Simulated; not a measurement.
# As4Ti4, r2SCAN: a self-consistent calculation at fixed positions

Program: an electronic-structure code (development build), plane waves with its own PAW datasets. The cell is a slab in vacuum. It was generated, and needn't be a real material.

## Input

Lengths are in Å, energies in eV and positions fractional. Keys for the starting density, mixing and convergence are left out.

```yaml
crystal:
  lattice:
    - [3.733542, 0.0, 0.0]
    - [0.125489, 12.532476, 0.0]
    - [0.0, 0.0, 19.59209683]
  atoms:
    - { symbol: As, position: [0.402666, 0.003415, 0.56615159] }
    - { symbol: As, position: [0.350107, 0.465991, 0.55435174] }
    - { symbol: As, position: [0.903271, 0.762844, 0.50441236] }
    - { symbol: As, position: [0.463834, 0.260816, 0.44570016] }
    - { symbol: Ti, position: [0.928034, 0.113035, 0.50321853] }
    - { symbol: Ti, position: [0.435, 0.623153, 0.43638077] }
    - { symbol: Ti, position: [0.888233, 0.36533, 0.50424878] }
    - { symbol: Ti, position: [0.435445, 0.879626, 0.43384841] }
kpoints:
  mp_grid: { grid: [5, 2, 1], shift: [0.5, 0.5, 0.0] }
magnetization:
  spin_polarized: false
scf:
  occupations: { method: methfessel_paxton, width: 0.0397 }
  lower_state_search: "off"
hamiltonian:
  pseudopotentials: { kind: paw }
  xc: r2scan
efield:
  axis: 3
  dipole_correction: true
basis:
  ecutwfc: 500
```

## Result

- Free energy: -29470.1787 eV per cell, -3683.7723 eV per atom (its zero depends on the PAW datasets)
- Energy extrapolated to zero smearing: -29470.1782 eV per cell
- Valence electrons: 108
- k-points at the start of the run: 5
- Spin: not polarised

Electrons near each atom are the smooth valence density's integral over a sphere (radii in Å: As 1.40, Ti 1.40). The spheres may overlap, only waves up to 11 Å⁻¹ are summed, and the values aren't ionic charges.

| Atom | Electrons |
|---|---|
| As 1 | 13.90 |
| As 2 | 14.06 |
| As 3 | 13.86 |
| As 4 | 14.09 |
| Ti 5 | 10.52 |
| Ti 6 | 10.33 |
| Ti 7 | 10.88 |
| Ti 8 | 10.40 |

Long-wave Fourier components of the smooth valence density, as its integral over the cell times exp(-iG·r), in electrons:

| h k l | d, Å | Re | Im |
|---|---|---|---|
| 0 0 1 | 19.592 | -102 | -2.30 |
| 0 1 0 | 12.533 | 1.75 | -3.69 |
| 0 1 1 | 10.557 | 1.09 | 5.12 |
| 0 1 -1 | 10.557 | -3.71 | 2.59 |
| 0 0 2 | 9.796 | 84.4 | 3.82 |
| 0 1 2 | 7.718 | -3.86 | -6.27 |
| 0 1 -2 | 7.718 | 4.19 | -2.18 |
| 0 0 3 | 6.531 | -60.4 | -4.19 |
| 0 2 0 | 6.266 | 0.16 | 9.08 |
| 0 2 1 | 5.968 | -0.04 | 4.83 |
| 0 2 -1 | 5.968 | 1.97 | -21.9 |
| 0 1 3 | 5.792 | 5.64 | 6.54 |
| 0 1 -3 | 5.792 | -3.20 | 2.47 |
| 0 2 2 | 5.279 | -2.10 | -17.0 |

This state isn't known to be the ground state.
